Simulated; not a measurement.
# W2Se4, a composed functional: a self-consistent calculation at fixed positions

Program: an electronic-structure code (development build), plane waves with its own PAW datasets. The cell matches entry 9009146 of the Crystallography Open Database, at 1.016 times its volume per atom.

## Input

Lengths are in Å, energies in eV and positions fractional. Keys for the starting density, mixing and convergence are left out.

```yaml
crystal:
  lattice:
    - [3.30704013, 0.0, 0.0]
    - [-1.65352006, 2.86397717, 0.0]
    - [0.0, 0.0, 13.03717643]
  atoms:
    - { symbol: W, position: [0.33333, 0.66667, 0.25], spin: 1.0 }
    - { symbol: W, position: [0.66666, 0.33333, 0.75], spin: 1.0 }
    - { symbol: Se, position: [0.33333, 0.66667, 0.621], spin: 0.0 }
    - { symbol: Se, position: [0.66666, 0.33333, 0.121], spin: 0.0 }
    - { symbol: Se, position: [0.33333, 0.66667, 0.879], spin: 0.0 }
    - { symbol: Se, position: [0.66667, 0.33334, 0.379], spin: 0.0 }
kpoints:
  mp_grid: { grid: [4, 4, 1], shift: [0, 0, 0] }
magnetization:
  spin_polarized: true
scf:
  occupations: { method: fermi_dirac }
hamiltonian:
  pseudopotentials: { kind: paw }
  xc: { preset: r2scan0, exx: 0.107 }
basis:
  ecutwfc: 500
```

## Result

The hybrid ran on the mesh above. Its free energy and density were then corrected to a 6×6×2 mesh, by adding the change that an r2SCAN run showed between the two meshes.

- Free energy: -42705.9299 eV per cell, -7117.6550 eV per atom (its zero depends on the PAW datasets)
- Valence electrons: 92
- k-points at the start of the run: 4
- Spin: collinear, with every site's spin moment under 0.01 μB

Electrons near each atom are the smooth valence density's integral over a sphere (radii in Å: W 1.40, Se 1.40). The spheres may overlap, only waves up to 11 Å⁻¹ are summed, and the values aren't ionic charges.

| Atom | Electrons |
|---|---|
| W 1 | 12.52 |
| W 2 | 12.52 |
| Se 3 | 15.26 |
| Se 4 | 15.26 |
| Se 5 | 15.26 |
| Se 6 | 15.26 |

Long-wave Fourier components of the smooth valence density, as its integral over the cell times exp(-iG·r), in electrons:

| h k l | d, Å | Re | Im |
|---|---|---|---|
| 0 0 2 | 6.519 | -21.0 | 0.00 |
| 0 0 4 | 3.259 | -29.6 | 0.00 |
| 0 1 0 | 2.864 | -28.1 | 0.00 |
| 1 -1 0 | 2.864 | -28.1 | 0.00 |
| 1 0 0 | 2.864 | -28.1 | 0.00 |
| 0 1 1 | 2.797 | -13.2 | 0.00 |
| 0 1 -1 | 2.797 | 13.2 | 0.00 |
| 1 -1 1 | 2.797 | -13.2 | 0.00 |
| 1 -1 -1 | 2.797 | 13.2 | 0.00 |
| 1 0 1 | 2.797 | 13.2 | 0.00 |
| 1 0 -1 | 2.797 | -13.2 | 0.00 |
| 0 1 2 | 2.622 | 5.07 | 0.00 |
| 0 1 -2 | 2.622 | 5.07 | 0.00 |
| 1 0 2 | 2.622 | 5.07 | 0.00 |

This state isn't known to be the ground state.
